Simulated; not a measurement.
# Fe2C2O6, PBEsol: a self-consistent calculation at fixed positions

Program: an electronic-structure code (development build), plane waves with its own PAW datasets. The cell is strained, with displaced atoms. It was generated, and needn't be a real material.

## Input

Lengths are in Å, energies in eV and positions fractional. Keys for the starting density, mixing and convergence are left out.

```yaml
crystal:
  lattice:
    - [4.61716, -0.002412, -0.011034]
    - [-2.310669, 3.985267, 0.002392]
    - [-0.010116, -2.659801, 4.829705]
  atoms:
    - { symbol: Fe, position: [0.998147, 0.005124, 0.997613] }
    - { symbol: Fe, position: [0.50402, 0.010671, 0.497181] }
    - { symbol: C, position: [0.249625, 0.493418, 0.752928] }
    - { symbol: C, position: [0.756091, 0.493416, 0.24469] }
    - { symbol: O, position: [0.530474, 0.505124, 0.753182] }
    - { symbol: O, position: [0.251454, 0.799031, 0.752874] }
    - { symbol: O, position: [0.956422, 0.225479, 0.762137] }
    - { symbol: O, position: [0.458533, 0.496234, 0.247472] }
    - { symbol: O, position: [0.736786, 0.223089, 0.249102] }
    - { symbol: O, position: [0.023822, 0.777841, 0.244542] }
kpoints:
  mp_grid: { grid: [5, 5, 4], shift: [0.0, 0.5, 0.0] }
magnetization:
  spin_polarized: false
scf:
  occupations: { method: fermi_dirac, width: 0.0234 }
  lower_state_search: "off"
hamiltonian:
  pseudopotentials: { kind: paw }
  xc: pbesol
basis:
  ecutwfc: 420
```

## Result

- Free energy: -12750.9351 eV per cell, -1275.0935 eV per atom (its zero depends on the PAW datasets)
- Energy extrapolated to zero smearing: -12750.9351 eV per cell
- Valence electrons: 76
- k-points at the start of the run: 51
- Spin: not polarised

Electrons near each atom are the smooth valence density's integral over a sphere (radii in Å: Fe 1.40, C 1.06, O 0.95). The spheres may overlap, only waves up to 11 Å⁻¹ are summed, and the values aren't ionic charges.

| Atom | Electrons |
|---|---|
| Fe 1 | 15.93 |
| Fe 2 | 15.86 |
| C 3 | 5.50 |
| C 4 | 5.99 |
| O 5 | 5.96 |
| O 6 | 5.79 |
| O 7 | 5.90 |
| O 8 | 5.83 |
| O 9 | 6.06 |
| O 10 | 5.96 |

Long-wave Fourier components of the smooth valence density, as its integral over the cell times exp(-iG·r), in electrons:

| h k l | d, Å | Re | Im |
|---|---|---|---|
| 0 0 1 | 4.828 | 1.06 | -0.07 |
| 1 -1 0 | 3.856 | -0.53 | -0.67 |
| 1 0 0 | 3.845 | -0.35 | 0.69 |
| 0 1 -1 | 3.843 | -0.02 | -0.28 |
| 1 0 -1 | 3.504 | 14.8 | -0.61 |
| 1 -1 1 | 3.494 | 14.1 | 1.40 |
| 0 1 0 | 3.488 | 14.1 | -1.52 |
| 1 -1 -1 | 2.688 | 29.7 | 0.83 |
| 0 1 -2 | 2.682 | 28.9 | -1.64 |
| 1 0 1 | 2.676 | 29.6 | 0.29 |
| 0 0 2 | 2.414 | -5.42 | 1.04 |
| 1 0 -2 | 2.350 | 0.23 | -0.07 |
| 1 -1 2 | 2.342 | -0.47 | 0.41 |
| 0 1 1 | 2.341 | -0.21 | 0.62 |

This state isn't known to be the ground state.
